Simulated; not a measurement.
# O4Zr2, PBE: a self-consistent calculation at fixed positions

Program: an electronic-structure code (development build), plane waves with its own PAW datasets. The cell matches entry 1525705 of the Crystallography Open Database, at 1.000 times its volume per atom.

## Input

Lengths are in Å, energies in eV and positions fractional. Keys for the starting density, mixing and convergence are left out.

```yaml
crystal:
  lattice:
    - [3.5781, 0.0, 0.0]
    - [0.0, 3.5781, 0.0]
    - [0.0, 0.0, 5.1623]
  atoms:
    - { symbol: O, position: [0.0, 0.5, 0.0484] }
    - { symbol: O, position: [0.0, 0.5, 0.5484] }
    - { symbol: O, position: [0.5, 0.0, 0.4516] }
    - { symbol: O, position: [0.5, 0.0, 0.9516] }
    - { symbol: Zr, position: [0.0, 0.0, 0.0] }
    - { symbol: Zr, position: [0.5, 0.5, 0.5] }
kpoints:
  mp_grid: { grid: [5, 5, 4], shift: [0.5, 0.5, 0.5] }
magnetization:
  spin_polarized: false
scf:
  occupations: { method: fermi_dirac, width: 0.0551 }
  lower_state_search: "off"
hamiltonian:
  pseudopotentials: { kind: paw }
  xc: pbe
basis:
  ecutwfc: 420
```

## Result

- Free energy: -10637.8860 eV per cell, -1772.9810 eV per atom (its zero depends on the PAW datasets)
- Energy extrapolated to zero smearing: -10637.8860 eV per cell
- Valence electrons: 48
- k-points at the start of the run: 12
- Spin: not polarised

Electrons near each atom are the smooth valence density's integral over a sphere (radii in Å: O 0.95, Zr 1.40). The spheres may overlap, only waves up to 11 Å⁻¹ are summed, and the values aren't ionic charges.

| Atom | Electrons |
|---|---|
| O 1 | 6.03 |
| O 2 | 6.03 |
| O 3 | 6.03 |
| O 4 | 6.03 |
| Zr 5 | 12.04 |
| Zr 6 | 12.04 |

Long-wave Fourier components of the smooth valence density, as its integral over the cell times exp(-iG·r), in electrons:

| h k l | d, Å | Re | Im |
|---|---|---|---|
| 0 1 1 | 2.941 | 11.6 | 0.00 |
| 0 1 -1 | 2.941 | 11.6 | 0.00 |
| 1 0 1 | 2.941 | 11.6 | 0.00 |
| 1 0 -1 | 2.941 | 11.6 | 0.00 |
| 0 0 2 | 2.581 | 23.9 | 0.00 |
| 1 1 0 | 2.530 | -6.65 | 0.00 |
| 1 -1 0 | 2.530 | -6.65 | 0.00 |
| 0 1 2 | 2.093 | 0.00 | 7.57 |
| 0 1 -2 | 2.093 | 0.00 | -7.57 |
| 1 0 2 | 2.093 | 0.00 | -7.57 |
| 1 0 -2 | 2.093 | 0.00 | 7.57 |
| 1 1 2 | 1.807 | -3.49 | 0.00 |
| 1 1 -2 | 1.807 | -3.49 | 0.00 |
| 1 -1 2 | 1.807 | -3.49 | 0.00 |

This state isn't known to be the ground state.
